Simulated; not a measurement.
# La2Fe2As2O, a composed functional: a self-consistent calculation at fixed positions

Program: an electronic-structure code (development build), plane waves with its own PAW datasets. The cell is a crystal's, with a point defect. It was generated, and needn't be a real material.

## Input

Lengths are in Å, energies in eV and positions fractional. Keys for the starting density, mixing and convergence are left out.

```yaml
crystal:
  lattice:
    - [3.980058, 0.016718, 0.016194]
    - [0.016718, 3.997145, 0.01893]
    - [0.035078, 0.041004, 8.589475]
  atoms:
    - { symbol: La, position: [0.247223, 0.237742, 0.144449] }
    - { symbol: La, position: [0.750554, 0.736138, 0.87168] }
    - { symbol: Fe, position: [0.742406, 0.287939, 0.499428] }
    - { symbol: Fe, position: [0.257334, 0.734061, 0.490323] }
    - { symbol: As, position: [0.268017, 0.253322, 0.632647] }
    - { symbol: As, position: [0.767525, 0.79325, 0.34811] }
    - { symbol: O, position: [0.265766, 0.776523, 0.992099] }
kpoints:
  mp_grid: { grid: [5, 5, 2], shift: [0.5, 0.5, 0.0] }
magnetization:
  spin_polarized: false
scf:
  occupations: { method: fermi_dirac, width: 0.0412 }
  lower_state_search: "off"
hamiltonian:
  pseudopotentials: { kind: paw }
  xc: { exchange: r2scan, correlation: pbesol }
basis:
  ecutwfc: 500
```

## Result

- Free energy: -31845.3079 eV per cell, -4549.3297 eV per atom (its zero depends on the PAW datasets)
- Energy extrapolated to zero smearing: -31845.2944 eV per cell
- Valence electrons: 90
- k-points at the start of the run: 26
- Spin: not polarised

Electrons near each atom are the smooth valence density's integral over a sphere (radii in Å: La 1.40, Fe 1.40, As 1.40, O 0.95). The spheres may overlap, only waves up to 11 Å⁻¹ are summed, and the values aren't ionic charges.

| Atom | Electrons |
|---|---|
| La 1 | 8.26 |
| La 2 | 8.30 |
| Fe 3 | 16.05 |
| Fe 4 | 16.03 |
| As 5 | 14.54 |
| As 6 | 14.48 |
| O 7 | 5.84 |

Long-wave Fourier components of the smooth valence density, as its integral over the cell times exp(-iG·r), in electrons:

| h k l | d, Å | Re | Im |
|---|---|---|---|
| 0 0 1 | 8.589 | -30.1 | -2.40 |
| 0 0 2 | 4.295 | 25.1 | 1.81 |
| 0 1 0 | 3.997 | -0.67 | 4.88 |
| 1 0 0 | 3.980 | -1.67 | -5.03 |
| 0 1 1 | 3.637 | 13.3 | 3.09 |
| 1 0 1 | 3.622 | 9.94 | -5.43 |
| 0 1 -1 | 3.611 | -6.30 | 9.44 |
| 1 0 -1 | 3.600 | -8.15 | -1.42 |
| 0 1 2 | 2.940 | -32.3 | 5.10 |
| 1 0 2 | 2.931 | -26.7 | -3.89 |
| 0 1 -2 | 2.912 | 24.0 | 1.06 |
| 1 0 -2 | 2.907 | 22.9 | -7.81 |
| 0 0 3 | 2.863 | -6.55 | 2.62 |
| 1 1 0 | 2.832 | 0.57 | 1.67 |

This state isn't known to be the ground state.
